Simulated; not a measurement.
# Tb2As2, r2SCAN: a self-consistent calculation at fixed positions

Program: an electronic-structure code (development build), plane waves with its own PAW datasets. The cell is a known structure type with other elements put in, at an estimated volume. It was generated, and needn't be a real material.

## Input

Lengths are in Å, energies in eV and positions fractional. Keys for the starting density, mixing and convergence are left out.

```yaml
crystal:
  lattice:
    - [5.7615329, 2.88076645, 2.88076645]
    - [2.88076645, 5.7615329, 2.88076645]
    - [2.88076645, 2.88076645, 5.7615329]
  atoms:
    - { symbol: Tb, position: [0.0, 0.0, 0.0], spin: 6.0 }
    - { symbol: Tb, position: [0.5, 0.5, 0.5], spin: 6.0 }
    - { symbol: As, position: [0.25, 0.25, 0.25] }
    - { symbol: As, position: [0.75, 0.75, 0.75] }
kpoints:
  mp_grid: { grid: [5, 5, 5], shift: [0.0, 0.0, 0.0] }
magnetization:
  spin_polarized: true
scf:
  occupations: { method: gaussian, width: 0.0806 }
hamiltonian:
  pseudopotentials: { kind: paw }
  xc: r2scan
basis:
  ecutwfc: 500
```

## Result

- Free energy: -29650.1017 eV per cell, -7412.5254 eV per atom (its zero depends on the PAW datasets)
- Energy extrapolated to zero smearing: -29650.1014 eV per cell
- Valence electrons: 68
- k-points at the start of the run: 19
- Spin: collinear
- Total spin moment of the cell: about 12.0 μB

Electrons near each atom are the smooth valence density's integral over a sphere (radii in Å: Tb 1.40, As 1.40). The spheres may overlap, only waves up to 11 Å⁻¹ are summed, and the values aren't ionic charges. The spin moments are the program's own, from other spheres that don't overlap.

| Atom | Electrons | Spin moment, μB |
|---|---|---|
| Tb 1 | 16.70 | 5.98 |
| Tb 2 | 16.70 | 5.98 |
| As 3 | 14.35 | -0.06 |
| As 4 | 14.35 | -0.06 |

Long-wave Fourier components of the smooth valence density, as its integral over the cell times exp(-iG·r), in electrons:

| h k l | d, Å | Re | Im |
|---|---|---|---|
| 0 1 1 | 3.326 | 3.05 | 0.00 |
| 1 0 1 | 3.326 | 3.05 | 0.00 |
| 1 1 0 | 3.326 | 3.05 | 0.00 |
| 2 2 2 | 3.326 | 3.06 | 0.00 |
| 1 1 2 | 2.881 | 42.0 | 0.00 |
| 1 2 1 | 2.881 | 42.0 | 0.00 |
| 2 1 1 | 2.881 | 42.0 | 0.00 |
| 0 1 -1 | 2.037 | 30.1 | 0.00 |
| 1 0 -1 | 2.037 | 30.1 | 0.00 |
| 1 -1 0 | 2.037 | 30.1 | 0.00 |
| 2 3 3 | 2.037 | 30.1 | 0.00 |
| 3 2 3 | 2.037 | 30.1 | 0.00 |
| 3 3 2 | 2.037 | 30.1 | 0.00 |
| 0 0 2 | 1.737 | 0.24 | 0.00 |

This state isn't known to be the ground state. An open f shell has many self-consistent states, and a run often ends in a higher one.
